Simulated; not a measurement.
# S8Tl4Au2P2, LDA: a self-consistent calculation at fixed positions

Program: an electronic-structure code (development build), plane waves with its own PAW datasets. The cell is a known structure type with other elements put in, at an estimated volume, with no exact symmetry. It was generated, and needn't be a real material.

## Input

Lengths are in Å, energies in eV and positions fractional. Keys for the starting density, mixing and convergence are left out.

```yaml
crystal:
  lattice:
    - [6.20474246, 0.08620425, 0.10346771]
    - [0.08900761, 6.29677656, -0.09792246]
    - [-0.44449069, -0.14289729, 8.89419186]
  atoms:
    - { symbol: S, position: [0.878984, 0.502712, 0.258667] }
    - { symbol: S, position: [0.118004, 0.972656, 0.768793] }
    - { symbol: S, position: [0.108663, 0.504422, 0.753885] }
    - { symbol: S, position: [0.87984, 0.013262, 0.209389] }
    - { symbol: Tl, position: [0.444243, 0.241601, 0.149972] }
    - { symbol: Tl, position: [0.575378, 0.756125, 0.84817] }
    - { symbol: S, position: [0.299938, 0.249129, 0.509149] }
    - { symbol: S, position: [0.670995, 0.736998, 0.478067] }
    - { symbol: Au, position: [0.019035, 0.502971, 0.003584] }
    - { symbol: Au, position: [0.017956, 0.999705, 0.987532] }
    - { symbol: P, position: [0.296657, 0.213561, 0.708166] }
    - { symbol: P, position: [0.69374, 0.778589, 0.276556] }
    - { symbol: Tl, position: [0.784646, 0.259948, 0.543375] }
    - { symbol: Tl, position: [0.206876, 0.734197, 0.437887] }
    - { symbol: S, position: [0.526705, 0.274451, 0.845578] }
    - { symbol: S, position: [0.457047, 0.750735, 0.155419] }
kpoints:
  mp_grid: { grid: [3, 3, 2], shift: [0.0, 0.5, 0.5] }
magnetization:
  spin_polarized: false
scf:
  occupations: { method: fermi_dirac }
  lower_state_search: "off"
hamiltonian:
  pseudopotentials: { kind: paw }
  xc: lda
basis:
  ecutwfc: 420
```

## Result

- Free energy: -78725.4719 eV per cell, -4920.3420 eV per atom (its zero depends on the PAW datasets)
- Energy extrapolated to zero smearing: -78725.4714 eV per cell
- Valence electrons: 148
- k-points at the start of the run: 9
- Spin: not polarised

Electrons near each atom are the smooth valence density's integral over a sphere (radii in Å: S 1.32, Tl 1.40, Au 1.40, P 1.39). The spheres may overlap, only waves up to 11 Å⁻¹ are summed, and the values aren't ionic charges.

| Atom | Electrons |
|---|---|
| S 1 | 5.50 |
| S 2 | 5.91 |
| S 3 | 5.45 |
| S 4 | 5.72 |
| Tl 5 | 11.21 |
| Tl 6 | 11.18 |
| S 7 | 5.73 |
| S 8 | 5.69 |
| Au 9 | 17.87 |
| Au 10 | 18.27 |
| P 11 | 6.32 |
| P 12 | 6.55 |
| Tl 13 | 11.19 |
| Tl 14 | 11.22 |
| S 15 | 5.62 |
| S 16 | 5.75 |

Long-wave Fourier components of the smooth valence density, as the integral over the cell of the density times exp(-iG·r), in electrons:

| h k l | d, Å | Re | Im |
|---|---|---|---|
| 0 0 1 | 8.897 | 22.3 | -0.62 |
| 0 1 0 | 6.293 | -0.49 | 1.05 |
| 1 0 0 | 6.200 | 17.4 | -3.09 |
| 0 1 -1 | 5.215 | -0.46 | -0.39 |
| 1 0 -1 | 5.167 | 11.6 | -4.48 |
| 0 1 1 | 5.063 | 7.17 | 2.30 |
| 1 0 1 | 5.011 | 20.6 | -1.42 |
| 1 1 0 | 4.477 | -0.90 | 0.52 |
| 0 0 2 | 4.449 | 22.4 | 3.11 |
| 1 -1 0 | 4.359 | -1.32 | -1.13 |
| 1 1 -1 | 4.075 | -17.4 | 1.14 |
| 1 1 1 | 3.927 | -2.96 | 2.02 |
| 1 -1 -1 | 3.916 | 16.8 | -3.45 |
| 1 -1 1 | 3.913 | 7.81 | 3.14 |

This state isn't known to be the ground state.
